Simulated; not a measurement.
# Ba2HO3, r2SCAN: a self-consistent calculation at fixed positions

Program: an electronic-structure code (development build), plane waves with its own PAW datasets. The cell is a known structure type with other elements put in, at an estimated volume. It was generated, and needn't be a real material.

## Input

Lengths are in Å, energies in eV and positions fractional. Keys for the starting density, mixing and convergence are left out.

```yaml
crystal:
  lattice:
    - [0.0, 0.0, 3.755726]
    - [0.0, -3.994412, 0.0]
    - [6.527633, 1.997206, -1.877863]
  atoms:
    - { symbol: Ba, position: [0.3539, 0.3539, 0.7078] }
    - { symbol: Ba, position: [0.6461, 0.6461, 0.2922] }
    - { symbol: H, position: [0.0, 0.0, 0.0] }
    - { symbol: O, position: [0.0, 0.5, 0.0] }
    - { symbol: O, position: [0.1519, 0.1519, 0.3038] }
    - { symbol: O, position: [0.8481, 0.8481, 0.6962] }
kpoints:
  mp_grid: { grid: [5, 5, 3], shift: [0.5, 0.5, 0.0] }
magnetization:
  spin_polarized: false
scf:
  occupations: { method: fermi_dirac }
  lower_state_search: "off"
hamiltonian:
  pseudopotentials: { kind: paw }
  xc: r2scan
basis:
  ecutwfc: 500
```

## Result

- Free energy: -13651.5431 eV per cell, -2275.2572 eV per atom (its zero depends on the PAW datasets)
- Energy extrapolated to zero smearing: -13651.4596 eV per cell
- Valence electrons: 39
- k-points at the start of the run: 38
- Spin: not polarised

Electrons near each atom are the smooth valence density's integral over a sphere (radii in Å: Ba 1.40, H 0.66, O 0.95). The spheres may overlap, only waves up to 11 Å⁻¹ are summed, and the values aren't ionic charges.

| Atom | Electrons |
|---|---|
| Ba 1 | 7.43 |
| Ba 2 | 7.43 |
| H 3 | 0.35 |
| O 4 | 5.48 |
| O 5 | 5.54 |
| O 6 | 5.54 |

Long-wave Fourier components of the smooth valence density, as its integral over the cell times exp(-iG·r), in electrons:

| h k l | d, Å | Re | Im |
|---|---|---|---|
| 0 0 1 | 6.528 | -1.24 | 0.00 |
| 0 1 0 | 3.820 | -4.64 | 0.00 |
| 0 1 -1 | 3.820 | -4.64 | 0.00 |
| 1 0 0 | 3.609 | 5.87 | 0.00 |
| 1 0 -1 | 3.609 | 5.87 | 0.00 |
| 0 0 2 | 3.264 | -9.25 | 0.00 |
| 0 1 1 | 2.943 | -6.51 | 0.00 |
| 0 1 -2 | 2.943 | -6.51 | 0.00 |
| 1 0 1 | 2.843 | 2.15 | 0.00 |
| 1 0 -2 | 2.843 | 2.15 | 0.00 |
| 1 1 -1 | 2.736 | 10.5 | 0.00 |
| 1 -1 0 | 2.736 | 10.5 | 0.00 |
| 1 1 0 | 2.523 | -7.41 | 0.00 |
| 1 1 -2 | 2.523 | -7.41 | 0.00 |

This state isn't known to be the ground state.
